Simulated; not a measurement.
# CoSc3C4, a composed functional: a self-consistent calculation at fixed positions

Program: an electronic-structure code (development build), plane waves with its own PAW datasets. The cell is strained, with displaced atoms. It was generated, and needn't be a real material.

## Input

Lengths are in Å, energies in eV and positions fractional. Keys for the starting density, mixing and convergence are left out.

```yaml
crystal:
  lattice:
    - [-0.083092, 4.336927, 0.038975]
    - [3.442478, -0.064507, -0.080053]
    - [1.821081, 2.08277, -5.837714]
  atoms:
    - { symbol: Co, position: [0.986377, 0.489635, 0.007214] }
    - { symbol: Sc, position: [0.50199, 0.016546, 0.989007] }
    - { symbol: Sc, position: [0.800449, 0.815106, 0.390325] }
    - { symbol: Sc, position: [0.17809, 0.174835, 0.623676] }
    - { symbol: C, position: [0.443647, 0.636505, 0.753109] }
    - { symbol: C, position: [0.785184, 0.633473, 0.741861] }
    - { symbol: C, position: [0.548803, 0.382142, 0.253055] }
    - { symbol: C, position: [0.202689, 0.389703, 0.258938] }
kpoints:
  mp_grid: { grid: [3, 4, 2], shift: [0, 0, 0] }
magnetization:
  spin_polarized: false
scf:
  occupations: { method: fermi_dirac }
hamiltonian:
  pseudopotentials: { kind: paw }
  xc: { preset: r2scan0, exx: 0.385 }
basis:
  ecutwfc: 500
```

## Result

The hybrid ran on the mesh above. Its free energy and density were then corrected to a 5×6×3 mesh, by adding the change that an r2SCAN run showed between the two meshes.

- Free energy: -12554.5880 eV per cell, -1569.3235 eV per atom (its zero depends on the PAW datasets)
- Valence electrons: 66
- k-points at the start of the run: 14
- Spin: not polarised

Electrons near each atom are the smooth valence density's integral over a sphere (radii in Å: Co 1.39, Sc 1.40, C 1.06). The spheres may overlap, only waves up to 11 Å⁻¹ are summed, and the values aren't ionic charges.

| Atom | Electrons |
|---|---|
| Co 1 | 17.42 |
| Sc 2 | 9.88 |
| Sc 3 | 9.93 |
| Sc 4 | 9.92 |
| C 5 | 4.20 |
| C 6 | 4.23 |
| C 7 | 4.12 |
| C 8 | 4.11 |

Long-wave Fourier components of the smooth valence density, as its integral over the cell times exp(-iG·r), in electrons:

| h k l | d, Å | Re | Im |
|---|---|---|---|
| 0 0 1 | 5.812 | 10.7 | 0.55 |
| 1 0 0 | 4.084 | 8.31 | 1.66 |
| 1 0 1 | 4.039 | 8.04 | 0.05 |
| 0 1 1 | 3.340 | -9.77 | 0.00 |
| 0 1 0 | 3.255 | -8.03 | -0.88 |
| 1 0 -1 | 2.913 | -1.89 | 1.05 |
| 0 0 2 | 2.906 | 10.8 | -0.20 |
| 1 0 2 | 2.865 | -0.78 | -0.71 |
| 1 -1 0 | 2.744 | -2.22 | 0.02 |
| 1 1 1 | 2.646 | -1.88 | -0.55 |
| 0 1 2 | 2.634 | -9.40 | 0.43 |
| 1 -1 -1 | 2.529 | -25.1 | -1.61 |
| 0 1 -1 | 2.513 | -10.2 | -3.24 |
| 1 -1 1 | 2.436 | -23.7 | -0.34 |

This state isn't known to be the ground state.
